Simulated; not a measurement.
# NiMn, r2SCAN0: a self-consistent calculation at fixed positions

Program: an electronic-structure code (development build), plane waves with its own PAW datasets. The cell is a known structure type with other elements put in, at an estimated volume. It was generated, and needn't be a real material.

## Input

Lengths are in Å, energies in eV and positions fractional. Keys for the starting density, mixing and convergence are left out.

```yaml
crystal:
  lattice:
    - [2.932889, 0.0, 0.0]
    - [0.0, 2.932889, 0.0]
    - [0.0, 0.0, 2.932889]
  atoms:
    - { symbol: Ni, position: [0.5, 0.5, 0.5] }
    - { symbol: Mn, position: [0.0, 0.0, 0.0] }
kpoints:
  mp_grid: { grid: [4, 4, 4], shift: [0, 0, 0] }
magnetization:
  spin_polarized: false
scf:
  occupations: { method: fermi_dirac }
hamiltonian:
  pseudopotentials: { kind: paw }
  xc: r2scan0
basis:
  ecutwfc: 500
```

## Result

The hybrid ran on the mesh above. Its free energy and density were then corrected to a 6×6×6 mesh, by adding the change that an r2SCAN run showed between the two meshes.

- Free energy: -9740.2335 eV per cell, -4870.1168 eV per atom (its zero depends on the PAW datasets)
- Valence electrons: 33
- k-points at the start of the run: 10
- Spin: not polarised

Electrons near each atom are the smooth valence density's integral over a sphere (radii in Å: Ni 1.38, Mn 1.40). The spheres may overlap, only waves up to 11 Å⁻¹ are summed, and the values aren't ionic charges.

| Atom | Electrons |
|---|---|
| Ni 1 | 17.86 |
| Mn 2 | 14.58 |

Long-wave Fourier components of the smooth valence density, as its integral over the cell times exp(-iG·r), in electrons:

| h k l | d, Å | Re | Im |
|---|---|---|---|
| 0 0 1 | 2.933 | -3.33 | 0.00 |
| 0 1 0 | 2.933 | -3.33 | 0.00 |
| 1 0 0 | 2.933 | -3.33 | 0.00 |
| 0 1 1 | 2.074 | 18.5 | 0.00 |
| 0 1 -1 | 2.074 | 18.5 | 0.00 |
| 1 0 1 | 2.074 | 18.5 | 0.00 |
| 1 0 -1 | 2.074 | 18.5 | 0.00 |
| 1 1 0 | 2.074 | 18.5 | 0.00 |
| 1 -1 0 | 2.074 | 18.5 | 0.00 |
| 1 1 1 | 1.693 | -2.89 | 0.00 |
| 1 1 -1 | 1.693 | -2.89 | 0.00 |
| 1 -1 1 | 1.693 | -2.89 | 0.00 |
| 1 -1 -1 | 1.693 | -2.89 | 0.00 |
| 0 0 2 | 1.466 | 12.7 | 0.00 |

A later search on this cell and these settings reached a state 259 meV per atom lower, so the state above isn't the ground state.
